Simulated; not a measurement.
# Sn2As4Zn2, r2SCAN: a self-consistent calculation at fixed positions

Program: an electronic-structure code (development build), plane waves with its own PAW datasets. The cell is strained, with displaced atoms. It was generated, and needn't be a real material.

## Input

Lengths are in Å, energies in eV and positions fractional. Keys for the starting density, mixing and convergence are left out.

```yaml
crystal:
  lattice:
    - [0.002435, 5.817377, -0.000856]
    - [5.802563, 0.002435, -0.014119]
    - [2.916618, 2.910762, -5.819793]
  atoms:
    - { symbol: Sn, position: [0.506994, 0.533604, 0.981807] }
    - { symbol: Sn, position: [0.256625, 0.727709, 0.506113] }
    - { symbol: As, position: [0.371986, 0.357489, 0.740166] }
    - { symbol: As, position: [0.632232, 0.112493, 0.253861] }
    - { symbol: As, position: [0.864708, 0.92016, 0.751075] }
    - { symbol: As, position: [0.060398, 0.589705, 0.263763] }
    - { symbol: Zn, position: [0.040202, 0.991394, 0.989878] }
    - { symbol: Zn, position: [0.760801, 0.256512, 0.513402] }
kpoints:
  mp_grid: { grid: [4, 4, 3], shift: [0.0, 0.5, 0.5] }
magnetization:
  spin_polarized: false
scf:
  occupations: { method: cold, width: 0.0764 }
  lower_state_search: "off"
hamiltonian:
  pseudopotentials: { kind: paw }
  xc: r2scan
basis:
  ecutwfc: 500
```

## Result

- Free energy: -38187.6786 eV per cell, -4773.4598 eV per atom (its zero depends on the PAW datasets)
- Energy extrapolated to zero smearing: -38187.6786 eV per cell
- Valence electrons: 112
- k-points at the start of the run: 24
- Spin: not polarised

Electrons near each atom are the smooth valence density's integral over a sphere (radii in Å: Sn 1.40, As 1.40, Zn 1.40). The spheres may overlap, only waves up to 11 Å⁻¹ are summed, and the values aren't ionic charges.

| Atom | Electrons |
|---|---|
| Sn 1 | 12.26 |
| Sn 2 | 12.30 |
| As 3 | 14.33 |
| As 4 | 14.07 |
| As 5 | 14.26 |
| As 6 | 14.33 |
| Zn 7 | 11.41 |
| Zn 8 | 11.74 |

Long-wave Fourier components of the smooth valence density, as the integral over the cell of the density times exp(-iG·r), in electrons:

| h k l | d, Å | Re | Im |
|---|---|---|---|
| 0 0 1 | 5.812 | -2.26 | 3.31 |
| 1 0 1 | 5.203 | 2.48 | -4.67 |
| 0 1 1 | 5.202 | 5.20 | 6.04 |
| 1 0 0 | 5.202 | 1.96 | 2.23 |
| 0 1 0 | 5.182 | -0.38 | -1.75 |
| 1 1 1 | 4.110 | -1.17 | 5.20 |
| 1 -1 0 | 4.106 | -0.87 | 3.09 |
| 1 1 2 | 3.361 | 40.1 | -44.7 |
| 1 -1 -1 | 3.359 | 38.8 | -45.5 |
| 1 1 0 | 3.350 | 29.3 | 36.9 |
| 1 -1 1 | 3.349 | 31.9 | 39.9 |
| 0 1 2 | 3.230 | -5.93 | 5.59 |
| 1 0 2 | 3.225 | -1.70 | -4.59 |
| 1 0 -1 | 3.224 | -3.66 | 2.13 |

This state isn't known to be the ground state.
